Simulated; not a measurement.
# Ba4Mg4F16H, PBE: a self-consistent calculation at fixed positions

Program: an electronic-structure code (development build), plane waves with its own PAW datasets. The cell is a crystal's, with a point defect. It was generated, and needn't be a real material.

## Input

Lengths are in Å, energies in eV and positions fractional. Keys for the starting density, mixing and convergence are left out.

```yaml
crystal:
  lattice:
    - [8.148228, -0.064751, 0.117801]
    - [2.093967, -6.918298, 0.072891]
    - [-0.083112, 0.034871, -5.608558]
  atoms:
    - { symbol: Ba, position: [0.424971, 0.297142, 0.464743] }
    - { symbol: Ba, position: [0.943522, 0.294733, 0.475839] }
    - { symbol: Ba, position: [0.073366, 0.718947, 0.971368] }
    - { symbol: Ba, position: [0.570179, 0.718713, 0.951112] }
    - { symbol: Mg, position: [0.194014, 0.171011, 0.010847] }
    - { symbol: Mg, position: [0.704206, 0.169463, 0.999098] }
    - { symbol: Mg, position: [0.286263, 0.811612, 0.506378] }
    - { symbol: Mg, position: [0.786193, 0.80177, 0.506168] }
    - { symbol: F, position: [0.130301, 0.396934, 0.218012] }
    - { symbol: F, position: [0.68614, 0.40032, 0.197021] }
    - { symbol: F, position: [0.352313, 0.611705, 0.70879] }
    - { symbol: F, position: [0.854073, 0.64322, 0.705107] }
    - { symbol: F, position: [0.175243, 0.340882, 0.70031] }
    - { symbol: F, position: [0.650643, 0.345158, 0.72643] }
    - { symbol: F, position: [0.367041, 0.686526, 0.260682] }
    - { symbol: F, position: [0.836034, 0.68583, 0.215048] }
    - { symbol: F, position: [0.239131, 0.055386, 0.301564] }
    - { symbol: F, position: [0.718483, 0.077138, 0.31427] }
    - { symbol: F, position: [0.284097, 0.931731, 0.772406] }
    - { symbol: F, position: [0.794851, 0.968297, 0.834638] }
    - { symbol: F, position: [0.504596, 0.155138, 0.994255] }
    - { symbol: F, position: [0.955275, 0.184601, 0.981691] }
    - { symbol: F, position: [0.015573, 0.843685, 0.49382] }
    - { symbol: F, position: [0.523707, 0.842111, 0.521959] }
    - { symbol: H, position: [0.396645, 0.382337, 0.949834] }
kpoints:
  mp_grid: { grid: [3, 3, 3], shift: [0.0, 0.5, 0.5] }
magnetization:
  spin_polarized: false
scf:
  occupations: { method: gaussian, width: 0.072 }
  lower_state_search: "off"
hamiltonian:
  pseudopotentials: { kind: paw }
  xc: pbe
total_charge: -1
basis:
  ecutwfc: 420
```

## Result

- Free energy: -44466.6352 eV per cell, -1778.6654 eV per atom (its zero depends on the PAW datasets)
- Energy extrapolated to zero smearing: -44466.6352 eV per cell
- Valence electrons: 194
- k-points at the start of the run: 14
- Spin: not polarised

Electrons near each atom are the smooth valence density's integral over a sphere (radii in Å: Ba 1.40, Mg 1.40, F 0.96, H 0.66). The spheres may overlap, only waves up to 11 Å⁻¹ are summed, and the values aren't ionic charges.

| Atom | Electrons |
|---|---|
| Ba 1 | 7.48 |
| Ba 2 | 7.49 |
| Ba 3 | 7.44 |
| Ba 4 | 7.48 |
| Mg 5 | 9.99 |
| Mg 6 | 11.81 |
| Mg 7 | 11.70 |
| Mg 8 | 11.26 |
| F 9 | 6.79 |
| F 10 | 6.77 |
| F 11 | 6.82 |
| F 12 | 6.90 |
| F 13 | 6.78 |
| F 14 | 6.77 |
| F 15 | 6.83 |
| F 16 | 6.80 |
| F 17 | 6.80 |
| F 18 | 6.78 |
| F 19 | 6.84 |
| F 20 | 6.84 |
| F 21 | 6.83 |
| F 22 | 6.76 |
| F 23 | 6.75 |
| F 24 | 6.77 |
| H 25 | 0.65 |

Long-wave Fourier components of the smooth valence density, as its integral over the cell times exp(-iG·r), in electrons:

| h k l | d, Å | Re | Im |
|---|---|---|---|
| 1 0 0 | 7.778 | -0.77 | 2.26 |
| 0 1 0 | 6.901 | 12.6 | 1.54 |
| 1 1 0 | 6.147 | 0.96 | -0.25 |
| 0 0 1 | 5.606 | -1.55 | 2.51 |
| 1 0 -1 | 4.602 | -0.58 | 9.17 |
| 1 -1 0 | 4.537 | -2.01 | 2.22 |
| 1 0 1 | 4.496 | 2.02 | 4.59 |
| 0 1 -1 | 4.378 | 10.2 | -28.4 |
| 0 1 1 | 4.326 | -5.75 | -27.8 |
| 1 1 -1 | 4.206 | 5.74 | -0.60 |
| 1 1 1 | 4.082 | -0.82 | 5.68 |
| 2 1 0 | 3.923 | -43.9 | 1.03 |
| 2 0 0 | 3.889 | -29.6 | 2.66 |
| 1 2 0 | 3.572 | 3.55 | -0.43 |

This state isn't known to be the ground state.
